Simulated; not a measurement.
# Sr3As3Na3, PBEsol: a self-consistent calculation at fixed positions

Program: an electronic-structure code (development build), plane waves with its own PAW datasets. The cell is strained, with displaced atoms. It was generated, and needn't be a real material.

## Input

Lengths are in Å, energies in eV and positions fractional. Keys for the starting density, mixing and convergence are left out.

```yaml
crystal:
  lattice:
    - [3.873418, 6.919699, -0.22115]
    - [-3.741215, 6.843372, -0.116599]
    - [-0.061229, -0.1142, 4.667049]
  atoms:
    - { symbol: Sr, position: [0.587224, 0.408224, 0.499956] }
    - { symbol: Sr, position: [0.426877, 0.995314, 0.512462] }
    - { symbol: Sr, position: [0.999051, 0.57979, 0.486839] }
    - { symbol: As, position: [0.000259, 0.998942, 0.489101] }
    - { symbol: As, position: [0.337329, 0.332285, 0.999591] }
    - { symbol: As, position: [0.662248, 0.660597, 0.00218] }
    - { symbol: Na, position: [0.228022, 0.770388, 0.032874] }
    - { symbol: Na, position: [0.756379, 0.996979, 0.001974] }
    - { symbol: Na, position: [0.008518, 0.238299, 0.999185] }
kpoints:
  mp_grid: { grid: [3, 3, 4], shift: [0.5, 0.5, 0.0] }
magnetization:
  spin_polarized: false
scf:
  occupations: { method: gaussian, width: 0.1017 }
  lower_state_search: "off"
hamiltonian:
  pseudopotentials: { kind: paw }
  xc: pbesol
basis:
  ecutwfc: 420
```

## Result

- Free energy: -29350.9583 eV per cell, -3261.2176 eV per atom (its zero depends on the PAW datasets)
- Energy extrapolated to zero smearing: -29350.9583 eV per cell
- Valence electrons: 102
- k-points at the start of the run: 19
- Spin: not polarised

Electrons near each atom are the smooth valence density's integral over a sphere (radii in Å: Sr 1.40, As 1.40, Na 1.40). The spheres may overlap, only waves up to 11 Å⁻¹ are summed, and the values aren't ionic charges.

| Atom | Electrons |
|---|---|
| Sr 1 | 8.02 |
| Sr 2 | 8.02 |
| Sr 3 | 8.02 |
| As 4 | 14.04 |
| As 5 | 14.03 |
| As 6 | 14.03 |
| Na 7 | 8.38 |
| Na 8 | 8.37 |
| Na 9 | 8.36 |

Long-wave Fourier components of the smooth valence density, as the integral over the cell of the density times exp(-iG·r), in electrons:

| h k l | d, Å | Re | Im |
|---|---|---|---|
| 1 1 0 | 6.874 | 3.37 | 0.12 |
| 1 0 0 | 6.713 | 2.93 | 0.27 |
| 0 1 0 | 6.607 | 3.68 | -0.40 |
| 0 0 1 | 4.662 | 15.3 | -2.68 |
| 2 1 0 | 3.959 | 22.2 | -2.69 |
| 1 1 -1 | 3.948 | -11.3 | 1.78 |
| 1 0 -1 | 3.916 | -10.1 | 1.15 |
| 1 2 0 | 3.894 | 22.1 | 3.68 |
| 0 1 -1 | 3.810 | -12.6 | -0.05 |
| 0 1 1 | 3.808 | -8.83 | -0.31 |
| 1 -1 0 | 3.806 | 21.4 | 1.32 |
| 1 1 1 | 3.774 | -10.1 | -2.64 |
| 1 0 1 | 3.748 | -11.8 | -2.44 |
| 2 2 0 | 3.437 | 2.75 | -0.04 |

This state isn't known to be the ground state.
